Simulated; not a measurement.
# Ag2Hg2C2S6, PBE: a self-consistent calculation at fixed positions

Program: an electronic-structure code (development build), plane waves with its own PAW datasets. The cell is a known structure type with other elements put in, at an estimated volume. It was generated, and needn't be a real material.

## Input

Lengths are in Å, energies in eV and positions fractional. Keys for the starting density, mixing and convergence are left out.

```yaml
crystal:
  lattice:
    - [-7.409529, 0.0, 0.0]
    - [-1.353236, -5.407174, 2.880986]
    - [-1.353236, 5.407174, 2.880986]
  atoms:
    - { symbol: Ag, position: [0.75, 0.9779, 0.0221] }
    - { symbol: Ag, position: [0.25, 0.0221, 0.9779] }
    - { symbol: Hg, position: [0.2109, 0.7083, 0.3415] }
    - { symbol: Hg, position: [0.7109, 0.3415, 0.7083] }
    - { symbol: C, position: [0.7126, 0.6672, 0.3718] }
    - { symbol: C, position: [0.2126, 0.3718, 0.6672] }
    - { symbol: S, position: [0.5786, 0.4229, 0.4407] }
    - { symbol: S, position: [0.0786, 0.4407, 0.4229] }
    - { symbol: S, position: [0.0172, 0.1856, 0.7538] }
    - { symbol: S, position: [0.5172, 0.7538, 0.1856] }
    - { symbol: S, position: [0.5631, 0.0225, 0.7669] }
    - { symbol: S, position: [0.0631, 0.7669, 0.0225] }
kpoints:
  mp_grid: { grid: [3, 4, 4], shift: [0.0, 0.0, 0.0] }
magnetization:
  spin_polarized: false
scf:
  occupations: { method: tetrahedron }
  lower_state_search: "off"
hamiltonian:
  pseudopotentials: { kind: paw }
  xc: pbe
total_charge: 1
basis:
  ecutwfc: 420
```

## Result

- Free energy: -48721.5269 eV per cell, -4060.1272 eV per atom (its zero depends on the PAW datasets)
- Valence electrons: 121
- k-points at the start of the run: 17
- Spin: not polarised

Electrons near each atom are the smooth valence density's integral over a sphere (radii in Å: Ag 1.40, Hg 1.40, C 1.06, S 1.32). The spheres may overlap, only waves up to 11 Å⁻¹ are summed, and the values aren't ionic charges.

| Atom | Electrons |
|---|---|
| Ag 1 | 18.05 |
| Ag 2 | 18.05 |
| Hg 3 | 18.70 |
| Hg 4 | 18.70 |
| C 5 | 3.16 |
| C 6 | 3.16 |
| S 7 | 5.24 |
| S 8 | 5.24 |
| S 9 | 5.21 |
| S 10 | 5.21 |
| S 11 | 5.26 |
| S 12 | 5.26 |

Long-wave Fourier components of the smooth valence density, as its integral over the cell times exp(-iG·r), in electrons:

| h k l | d, Å | Re | Im |
|---|---|---|---|
| 0 1 -1 | 5.407 | 7.56 | 0.00 |
| 0 0 1 | 5.085 | 13.6 | 2.99 |
| 0 1 0 | 5.085 | 13.6 | 2.99 |
| 1 0 1 | 5.070 | -19.7 | -0.18 |
| 1 1 0 | 5.070 | 19.7 | 0.18 |
| 1 1 -1 | 4.209 | -22.9 | -1.20 |
| 1 -1 1 | 4.209 | 22.9 | 1.20 |
| 1 0 -1 | 3.473 | 18.1 | 5.21 |
| 1 -1 0 | 3.473 | -18.1 | -5.21 |
| 2 0 1 | 3.459 | -13.4 | 7.29 |
| 2 1 0 | 3.459 | -13.4 | 7.29 |
| 2 0 0 | 3.353 | -41.8 | -25.4 |
| 0 1 -2 | 3.056 | 40.3 | 9.35 |
| 0 2 -1 | 3.056 | 40.3 | -9.35 |

This state isn't known to be the ground state.
